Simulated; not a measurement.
# Cr6Pt2, r2SCAN: a self-consistent calculation at fixed positions

Program: an electronic-structure code (development build), plane waves with its own PAW datasets. The cell is a slab in vacuum. It was generated, and needn't be a real material.

## Input

Lengths are in Å, energies in eV and positions fractional. Keys for the starting density, mixing and convergence are left out.

```yaml
crystal:
  lattice:
    - [4.671787, 0.0, 0.0]
    - [-0.088445, -4.595209, 0.0]
    - [0.0, 0.0, 18.327417]
  atoms:
    - { symbol: Cr, position: [0.234669, 0.481896, 0.235706] }
    - { symbol: Cr, position: [0.483687, 0.983699, 0.165628] }
    - { symbol: Cr, position: [0.7372, 0.469522, 0.231115] }
    - { symbol: Cr, position: [0.501425, 0.998776, 0.033796] }
    - { symbol: Cr, position: [0.99601, 0.738846, 0.102066] }
    - { symbol: Cr, position: [0.992121, 0.242586, 0.097148] }
    - { symbol: Pt, position: [0.974434, 0.975601, 0.235677] }
    - { symbol: Pt, position: [0.490527, 0.48807, 0.100403] }
kpoints:
  mp_grid: { grid: [4, 4, 1], shift: [0.0, 0.0, 0.0] }
magnetization:
  spin_polarized: false
scf:
  occupations: { method: cold, width: 0.1575 }
  lower_state_search: "off"
hamiltonian:
  pseudopotentials: { kind: paw }
  xc: r2scan
basis:
  ecutwfc: 500
```

## Result

- Free energy: -45358.5807 eV per cell, -5669.8226 eV per atom (its zero depends on the PAW datasets)
- Energy extrapolated to zero smearing: -45358.5735 eV per cell
- Valence electrons: 120
- k-points at the start of the run: 10
- Spin: not polarised

Electrons near each atom are the smooth valence density's integral over a sphere (radii in Å: Cr 1.40, Pt 1.40). The spheres may overlap, only waves up to 11 Å⁻¹ are summed, and the values aren't ionic charges.

| Atom | Electrons |
|---|---|
| Cr 1 | 13.43 |
| Cr 2 | 13.48 |
| Cr 3 | 13.53 |
| Cr 4 | 13.13 |
| Cr 5 | 13.59 |
| Cr 6 | 13.56 |
| Pt 7 | 17.10 |
| Pt 8 | 17.27 |

Long-wave Fourier components of the smooth valence density, as the integral over the cell of the density times exp(-iG·r), in electrons:

| h k l | d, Å | Re | Im |
|---|---|---|---|
| 0 0 1 | 18.327 | 61.6 | -86.7 |
| 0 0 2 | 9.164 | -23.6 | -67.1 |
| 0 0 3 | 6.109 | -27.0 | -7.68 |
| 1 0 0 | 4.671 | 0.25 | 1.28 |
| 0 1 0 | 4.595 | -0.13 | -1.12 |
| 0 0 4 | 4.582 | 5.73 | -6.53 |
| 1 0 1 | 4.526 | -7.18 | -6.87 |
| 1 0 -1 | 4.526 | -9.74 | 6.96 |
| 0 1 1 | 4.457 | 3.42 | 3.97 |
| 0 1 -1 | 4.457 | 4.61 | -5.18 |
| 1 0 2 | 4.162 | -15.2 | 2.46 |
| 1 0 -2 | 4.162 | -15.3 | -5.21 |
| 0 1 2 | 4.108 | 8.35 | 0.91 |
| 0 1 -2 | 4.108 | 8.58 | -1.35 |

This state isn't known to be the ground state. Spin polarisation was switched off, and a magnetic state may lie much lower.
